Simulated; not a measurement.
# CuPd3Ge4, a composed functional: a self-consistent calculation at fixed positions

Program: an electronic-structure code (development build), plane waves with its own PAW datasets. The cell is a crystal's, with a point defect. It was generated, and needn't be a real material.

## Input

Lengths are in Å, energies in eV and positions fractional. Keys for the starting density, mixing and convergence are left out.

```yaml
crystal:
  lattice:
    - [6.198435, 0.002406, -0.130061]
    - [0.002197, 5.575018, 0.007643]
    - [-0.0717, 0.004615, 3.376232]
  atoms:
    - { symbol: Cu, position: [0.199804, 0.944842, 0.242839] }
    - { symbol: Pd, position: [0.815027, 0.954959, 0.653636] }
    - { symbol: Pd, position: [0.704706, 0.565952, 0.744161] }
    - { symbol: Pd, position: [0.303979, 0.514123, 0.222287] }
    - { symbol: Ge, position: [0.538361, 0.18939, 0.325829] }
    - { symbol: Ge, position: [0.405094, 0.8462, 0.780855] }
    - { symbol: Ge, position: [0.074205, 0.34523, 0.76556] }
    - { symbol: Ge, position: [0.933834, 0.728371, 0.243086] }
kpoints:
  mp_grid: { grid: [3, 3, 5], shift: [0.0, 0.0, 0.0] }
magnetization:
  spin_polarized: false
scf:
  occupations: { method: tetrahedron }
  lower_state_search: "off"
hamiltonian:
  pseudopotentials: { kind: paw }
  xc: { exchange: r2scan, correlation: pbe }
basis:
  ecutwfc: 500
```

## Result

- Free energy: -44792.7772 eV per cell, -5599.0971 eV per atom (its zero depends on the PAW datasets)
- Valence electrons: 129
- k-points at the start of the run: 23
- Spin: not polarised

Electrons near each atom are the smooth valence density's integral over a sphere (radii in Å: Cu 1.40, Pd 1.40, Ge 1.40). The spheres may overlap, only waves up to 11 Å⁻¹ are summed, and the values aren't ionic charges.

| Atom | Electrons |
|---|---|
| Cu 1 | 19.50 |
| Pd 2 | 18.09 |
| Pd 3 | 17.81 |
| Pd 4 | 17.81 |
| Ge 5 | 13.20 |
| Ge 6 | 13.60 |
| Ge 7 | 13.11 |
| Ge 8 | 14.33 |

Long-wave Fourier components of the smooth valence density, as its integral over the cell times exp(-iG·r), in electrons:

| h k l | d, Å | Re | Im |
|---|---|---|---|
| 1 0 0 | 6.194 | 2.13 | -6.39 |
| 0 1 0 | 5.575 | 4.42 | 18.8 |
| 1 1 0 | 4.146 | -1.53 | 4.02 |
| 1 -1 0 | 4.142 | 5.78 | -7.29 |
| 0 0 1 | 3.374 | -6.11 | -3.78 |
| 2 0 0 | 3.097 | -14.8 | 5.11 |
| 1 0 -1 | 3.017 | 30.1 | -11.6 |
| 1 0 1 | 2.912 | -27.4 | -11.2 |
| 0 1 1 | 2.890 | -7.99 | -2.07 |
| 0 1 -1 | 2.883 | -8.74 | 9.22 |
| 0 2 0 | 2.788 | 16.0 | 13.4 |
| 2 1 0 | 2.708 | -21.1 | -8.49 |
| 2 -1 0 | 2.706 | 21.2 | 18.2 |
| 1 -1 -1 | 2.656 | 26.5 | -1.66 |

This state isn't known to be the ground state.
